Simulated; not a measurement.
# Ru2Sb4, PBE0: a self-consistent calculation at fixed positions

Program: an electronic-structure code (development build), plane waves with its own PAW datasets. The cell matches entry 9009915 of the Crystallography Open Database, at 1.024 times its volume per atom.

## Input

Lengths are in Å, energies in eV and positions fractional. Keys for the starting density, mixing and convergence are left out.

```yaml
crystal:
  lattice:
    - [5.99772472, 0.0, 0.0]
    - [0.0, 6.72625165, 0.0]
    - [0.0, 0.0, 3.20374481]
  atoms:
    - { symbol: Ru, position: [0.0, 0.0, 0.0], spin: 2.0 }
    - { symbol: Ru, position: [0.5, 0.5, 0.5], spin: 2.0 }
    - { symbol: Sb, position: [0.1812, 0.359, 0.0] }
    - { symbol: Sb, position: [0.8188, 0.641, 0.0] }
    - { symbol: Sb, position: [0.6812, 0.141, 0.5] }
    - { symbol: Sb, position: [0.3188, 0.859, 0.5] }
kpoints:
  mp_grid: { grid: [2, 2, 3], shift: [0, 0, 0] }
magnetization:
  spin_polarized: true
scf:
  occupations: { method: cold, width: 0.1976 }
hamiltonian:
  pseudopotentials: { kind: paw }
  xc: pbe0
basis:
  ecutwfc: 420
```

## Result

The hybrid ran on the mesh above. Its free energy and density were then corrected to a 3×3×6 mesh, by adding the change that a PBE run showed between the two meshes.

- Free energy: -37713.9887 eV per cell, -6285.6648 eV per atom (its zero depends on the PAW datasets)
- Valence electrons: 92
- k-points at the start of the run: 8
- Spin: collinear, with every site's spin moment under 0.01 μB

Electrons near each atom are the smooth valence density's integral over a sphere (radii in Å: Ru 1.40, Sb 1.40). The spheres may overlap, only waves up to 11 Å⁻¹ are summed, and the values aren't ionic charges.

| Atom | Electrons |
|---|---|
| Ru 1 | 15.29 |
| Ru 2 | 15.29 |
| Sb 3 | 13.19 |
| Sb 4 | 13.19 |
| Sb 5 | 13.19 |
| Sb 6 | 13.19 |

Long-wave Fourier components of the smooth valence density, as its integral over the cell times exp(-iG·r), in electrons:

| h k l | d, Å | Re | Im |
|---|---|---|---|
| 1 1 0 | 4.476 | 13.2 | 0.00 |
| 1 -1 0 | 4.476 | 13.2 | 0.00 |
| 0 2 0 | 3.363 | 13.5 | 0.00 |
| 2 0 0 | 2.999 | -3.65 | 0.00 |
| 1 2 0 | 2.933 | 30.7 | 0.00 |
| 1 -2 0 | 2.933 | -30.7 | 0.00 |
| 0 1 1 | 2.892 | -3.03 | 0.00 |
| 0 1 -1 | 2.892 | -3.03 | 0.00 |
| 1 0 1 | 2.826 | 32.6 | 0.00 |
| 1 0 -1 | 2.826 | 32.6 | 0.00 |
| 2 1 0 | 2.739 | -19.3 | 0.00 |
| 2 -1 0 | 2.739 | 19.3 | 0.00 |
| 1 1 1 | 2.605 | -22.0 | 0.00 |
| 1 1 -1 | 2.605 | -22.0 | 0.00 |

This state isn't known to be the ground state.
